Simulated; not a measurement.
# Yb4In2Ge4, PBE: a self-consistent calculation at fixed positions

Program: an electronic-structure code (development build), plane waves with its own PAW datasets. The cell matches entry 4000654 of the Crystallography Open Database, at 0.977 times its volume per atom.

## Input

Lengths are in Å, energies in eV and positions fractional. Keys for the starting density, mixing and convergence are left out.

```yaml
crystal:
  lattice:
    - [7.142644, 0.0, 0.0]
    - [0.0, 7.142644, 0.0]
    - [0.0, 0.0, 4.269215]
  atoms:
    - { symbol: Yb, position: [0.17477, 0.67477, 0.5] }
    - { symbol: Yb, position: [0.32523, 0.17477, 0.5] }
    - { symbol: Yb, position: [0.82523, 0.32523, 0.5] }
    - { symbol: Yb, position: [0.67477, 0.82523, 0.5] }
    - { symbol: In, position: [0.0, 0.0, 0.0] }
    - { symbol: In, position: [0.5, 0.5, 0.0] }
    - { symbol: Ge, position: [0.377, 0.877, 0.0] }
    - { symbol: Ge, position: [0.123, 0.377, 0.0] }
    - { symbol: Ge, position: [0.623, 0.123, 0.0] }
    - { symbol: Ge, position: [0.877, 0.623, 0.0] }
kpoints:
  mp_grid: { grid: [3, 3, 4], shift: [0.5, 0.5, 0.0] }
magnetization:
  spin_polarized: false
scf:
  occupations: { method: fermi_dirac }
  lower_state_search: "off"
hamiltonian:
  pseudopotentials: { kind: paw }
  xc: pbe
basis:
  ecutwfc: 420
```

## Result

- Free energy: -83561.5061 eV per cell, -8356.1506 eV per atom (its zero depends on the PAW datasets)
- Energy extrapolated to zero smearing: -83561.2723 eV per cell
- Valence electrons: 178
- k-points at the start of the run: 9
- Spin: not polarised

Electrons near each atom are the smooth valence density's integral over a sphere (radii in Å: Yb 1.40, In 1.40, Ge 1.40). The spheres may overlap, only waves up to 11 Å⁻¹ are summed, and the values aren't ionic charges.

| Atom | Electrons |
|---|---|
| Yb 1 | 22.10 |
| Yb 2 | 22.10 |
| Yb 3 | 22.10 |
| Yb 4 | 22.10 |
| In 5 | 11.45 |
| In 6 | 11.45 |
| Ge 7 | 13.15 |
| Ge 8 | 13.15 |
| Ge 9 | 13.15 |
| Ge 10 | 13.15 |

Long-wave Fourier components of the smooth valence density, as its integral over the cell times exp(-iG·r), in electrons:

| h k l | d, Å | Re | Im |
|---|---|---|---|
| 1 1 0 | 5.051 | -20.8 | 0.00 |
| 1 -1 0 | 5.051 | -20.8 | 0.00 |
| 0 0 1 | 4.269 | -12.8 | 0.00 |
| 0 2 0 | 3.571 | -23.8 | 0.00 |
| 2 0 0 | 3.571 | -23.8 | 0.00 |
| 1 1 1 | 3.260 | 9.67 | 0.00 |
| 1 1 -1 | 3.260 | 9.67 | 0.00 |
| 1 -1 1 | 3.260 | 9.67 | 0.00 |
| 1 -1 -1 | 3.260 | 9.67 | 0.00 |
| 1 2 0 | 3.194 | -20.9 | 0.00 |
| 1 -2 0 | 3.194 | 20.9 | 0.00 |
| 2 1 0 | 3.194 | 20.9 | 0.00 |
| 2 -1 0 | 3.194 | -20.9 | 0.00 |
| 0 2 1 | 2.739 | 51.0 | 0.00 |

This state isn't known to be the ground state.
